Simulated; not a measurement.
# Sb2Te3, PBE: a self-consistent calculation at fixed positions

Program: an electronic-structure code (development build), plane waves with its own PAW datasets. The cell is a known structure type with other elements put in, then strained and with its atoms displaced. It was generated, and needn't be a real material.

## Input

Lengths are in Å, energies in eV and positions fractional. Keys for the starting density, mixing and convergence are left out.

```yaml
crystal:
  lattice:
    - [2.153115, 3.786563, 0.094755]
    - [-2.205007, 3.816523, 0.075731]
    - [0.062626, -2.299826, 10.136686]
  atoms:
    - { symbol: Sb, position: [0.391372, 0.402521, 0.176451] }
    - { symbol: Sb, position: [0.629951, 0.588348, 0.819155] }
    - { symbol: Te, position: [0.812877, 0.765193, 0.357855] }
    - { symbol: Te, position: [0.218485, 0.188916, 0.635875] }
    - { symbol: Te, position: [0.983677, 0.0106, 0.998935] }
kpoints:
  mp_grid: { grid: [5, 5, 2], shift: [0.5, 0.0, 0.5] }
magnetization:
  spin_polarized: false
scf:
  occupations: { method: fermi_dirac, width: 0.042 }
  lower_state_search: "off"
hamiltonian:
  pseudopotentials: { kind: paw }
  xc: pbe
basis:
  ecutwfc: 420
```

## Result

- Free energy: -33909.1078 eV per cell, -6781.8216 eV per atom (its zero depends on the PAW datasets)
- Energy extrapolated to zero smearing: -33909.1077 eV per cell
- Valence electrons: 78
- k-points at the start of the run: 25
- Spin: not polarised

Electrons near each atom are the smooth valence density's integral over a sphere (radii in Å: Sb 1.40, Te 1.40). The spheres may overlap, only waves up to 11 Å⁻¹ are summed, and the values aren't ionic charges.

| Atom | Electrons |
|---|---|
| Sb 1 | 12.89 |
| Sb 2 | 12.88 |
| Te 3 | 13.97 |
| Te 4 | 13.96 |
| Te 5 | 14.11 |

Long-wave Fourier components of the smooth valence density, as the integral over the cell of the density times exp(-iG·r), in electrons:

| h k l | d, Å | Re | Im |
|---|---|---|---|
| 0 0 1 | 10.185 | 7.91 | -0.11 |
| 0 0 2 | 5.093 | -6.62 | -0.42 |
| 0 1 0 | 3.781 | -0.95 | -0.49 |
| 1 1 -1 | 3.748 | -1.31 | 1.23 |
| 1 0 0 | 3.743 | 2.37 | 1.50 |
| 1 1 0 | 3.726 | -3.08 | -0.64 |
| 0 1 -1 | 3.678 | -5.78 | -3.18 |
| 1 0 -1 | 3.623 | -3.07 | 2.90 |
| 0 1 1 | 3.425 | 5.92 | 0.69 |
| 1 0 1 | 3.413 | 3.63 | 1.20 |
| 0 0 3 | 3.395 | 9.49 | 0.49 |
| 1 1 -2 | 3.341 | 6.31 | 1.46 |
| 1 1 1 | 3.294 | 47.6 | 1.24 |
| 0 1 -2 | 3.208 | 45.5 | 1.12 |

This state isn't known to be the ground state.
